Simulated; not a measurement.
# NiMn3N, a composed functional: a self-consistent calculation at fixed positions

Program: an electronic-structure code (development build), plane waves with its own PAW datasets. The cell is strained, with displaced atoms. It was generated, and needn't be a real material.

## Input

Lengths are in Å, energies in eV and positions fractional. Keys for the starting density, mixing and convergence are left out.

```yaml
crystal:
  lattice:
    - [3.888951, 0.024451, -0.046768]
    - [0.024451, 3.895187, 0.023143]
    - [-0.046768, 0.023143, 4.021404]
  atoms:
    - { symbol: Ni, position: [0.982914, 0.001534, 0.986363] }
    - { symbol: Mn, position: [0.032817, 0.480013, 0.477042] }
    - { symbol: Mn, position: [0.477827, 0.05993, 0.511367] }
    - { symbol: Mn, position: [0.502362, 0.523288, 0.991791] }
    - { symbol: "N", position: [0.487688, 0.481565, 0.489583] }
kpoints:
  mp_grid: { grid: [5, 5, 5], shift: [0.0, 0.5, 0.0] }
magnetization:
  spin_polarized: false
scf:
  occupations: { method: fermi_dirac }
  lower_state_search: "off"
hamiltonian:
  pseudopotentials: { kind: paw }
  xc: { exchange: rpw86, correlation: pbe }
basis:
  ecutwfc: 420
```

## Result

- Free energy: -18023.3368 eV per cell, -3604.6674 eV per atom (its zero depends on the PAW datasets)
- Energy extrapolated to zero smearing: -18023.1927 eV per cell
- Valence electrons: 68
- k-points at the start of the run: 63
- Spin: not polarised

Electrons near each atom are the smooth valence density's integral over a sphere (radii in Å: Ni 1.38, Mn 1.40, N 1.02). The spheres may overlap, only waves up to 11 Å⁻¹ are summed, and the values aren't ionic charges.

| Atom | Electrons |
|---|---|
| Ni 1 | 17.41 |
| Mn 2 | 15.05 |
| Mn 3 | 15.34 |
| Mn 4 | 14.68 |
| N 5 | 5.38 |

Long-wave Fourier components of the smooth valence density, as the integral over the cell of the density times exp(-iG·r), in electrons:

| h k l | d, Å | Re | Im |
|---|---|---|---|
| 0 0 1 | 4.020 | -0.61 | 0.80 |
| 0 1 0 | 3.895 | -1.23 | -4.78 |
| 1 0 0 | 3.888 | -0.84 | -2.63 |
| 1 0 -1 | 2.829 | 6.75 | 6.59 |
| 0 1 1 | 2.814 | 6.92 | 9.59 |
| 0 1 -1 | 2.781 | 6.88 | 3.72 |
| 1 1 0 | 2.769 | 6.34 | 3.49 |
| 1 0 1 | 2.762 | 5.99 | 3.90 |
| 1 -1 0 | 2.734 | 7.90 | 1.02 |
| 1 1 -1 | 2.290 | 33.9 | -5.33 |
| 1 -1 -1 | 2.288 | 32.0 | 2.13 |
| 1 1 1 | 2.272 | 33.6 | -1.56 |
| 1 -1 1 | 2.235 | 32.4 | 5.76 |
| 0 0 2 | 2.010 | 34.6 | 3.92 |

This state isn't known to be the ground state. Spin polarisation was switched off, and a magnetic state may lie much lower.
